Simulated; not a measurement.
# O10As2Dy2TmRb, a composed functional +U: a self-consistent calculation at fixed positions

Program: an electronic-structure code (development build), plane waves with its own PAW datasets. The cell is a stack of two films. It was generated, and needn't be a real material.

## Input

Lengths are in Å, energies in eV and positions fractional. Keys for the starting density, mixing and convergence are left out.

```yaml
crystal:
  lattice:
    - [5.958186, -0.014165, -0.002853]
    - [-1.827792, -6.123883, 0.002255]
    - [-0.003496, -0.001645, 7.355184]
  symmetry: { detect: false, time_reversal: true }
  atoms:
    - { symbol: O, position: [0.076139, 0.044366, 0.083586] }
    - { symbol: O, position: [0.974718, 0.814681, 0.430042] }
    - { symbol: O, position: [0.435619, 0.702499, 0.458281] }
    - { symbol: O, position: [0.342334, 0.17547, 0.428228] }
    - { symbol: O, position: [0.898076, 0.24287, 0.509566] }
    - { symbol: O, position: [0.637941, 0.11849, 0.177071] }
    - { symbol: O, position: [0.53379, 0.582103, 0.133023] }
    - { symbol: O, position: [0.010306, 0.498868, 0.177316] }
    - { symbol: As, position: [0.916603, 0.230323, 0.063108] }
    - { symbol: As, position: [0.081002, 0.065491, 0.527708] }
    - { symbol: Dy, position: [0.677876, 0.453275, 0.379135] }
    - { symbol: Dy, position: [0.2864, 0.849991, 0.217123] }
    - { symbol: O, position: [0.459101, 0.127286, 0.788777] }
    - { symbol: O, position: [0.025159, 0.79614, 0.7983] }
    - { symbol: Tm, position: [0.746323, 0.97065, 0.78786] }
    - { symbol: Rb, position: [0.254382, 0.47039, 0.793009] }
kpoints:
  mp_grid: { grid: [3, 3, 3], shift: [0.0, 0.5, 0.5] }
magnetization:
  spin_polarized: false
scf:
  occupations: { method: fermi_dirac }
hamiltonian:
  pseudopotentials: { kind: paw }
  xc: { exchange: r2scan, correlation: pbesol }
  hubbard:
    projectors: all-electron-ortho-atomic
    sites:
      - { species: Dy, l: f, u_eff: 6.67 }
      - { species: Tm, l: f, u_eff: 5.23 }
basis:
  ecutwfc: 500
```

## Result

- Free energy: -52900.2942 eV per cell, -3306.2684 eV per atom (its zero depends on the PAW datasets)
- Energy extrapolated to zero smearing: -52900.0797 eV per cell
- Valence electrons: 162
- k-points at the start of the run: 14
- Spin: not polarised

Electrons near each atom are the smooth valence density's integral over a sphere (radii in Å: O 0.95, As 1.40, Dy 1.40, Tm 1.40, Rb 1.40). The spheres may overlap, only waves up to 11 Å⁻¹ are summed, and the values aren't ionic charges.

| Atom | Electrons |
|---|---|
| O 1 | 5.77 |
| O 2 | 5.79 |
| O 3 | 5.49 |
| O 4 | 5.82 |
| O 5 | 5.69 |
| O 6 | 5.72 |
| O 7 | 5.46 |
| O 8 | 5.70 |
| As 9 | 15.28 |
| As 10 | 15.70 |
| Dy 11 | 17.59 |
| Dy 12 | 17.60 |
| O 13 | 5.46 |
| O 14 | 5.43 |
| Tm 15 | 20.79 |
| Rb 16 | 7.52 |

Eigenvalues of the Hubbard occupation matrices (for one spin):

- Dy 11 4f: 0.00 0.01 0.52 1.00 1.00 1.00 1.00
- Dy 12 4f: 0.01 0.01 0.49 1.00 1.00 1.00 1.00
- Tm 15 4f: 0.14 1.00 1.00 1.00 1.00 1.00 1.00

Long-wave Fourier components of the smooth valence density, as its integral over the cell times exp(-iG·r), in electrons:

| h k l | d, Å | Re | Im |
|---|---|---|---|
| 0 0 1 | 7.355 | -7.74 | -17.7 |
| 0 1 0 | 6.128 | 28.2 | -8.39 |
| 1 0 0 | 5.713 | 13.9 | 9.44 |
| 1 -1 0 | 4.935 | -0.67 | 5.31 |
| 0 1 1 | 4.709 | 7.15 | 20.3 |
| 0 1 -1 | 4.707 | 3.39 | -21.3 |
| 1 0 -1 | 4.514 | 14.9 | -3.17 |
| 1 0 1 | 4.510 | -7.71 | 8.74 |
| 1 -1 -1 | 4.100 | 8.35 | 4.39 |
| 1 -1 1 | 4.096 | -43.3 | 40.7 |
| 1 1 0 | 3.689 | 30.9 | -12.8 |
| 0 0 2 | 3.678 | -11.0 | 5.15 |
| 1 1 -1 | 3.298 | 37.0 | 33.3 |
| 1 1 1 | 3.297 | -48.7 | -9.12 |

This state isn't known to be the ground state.
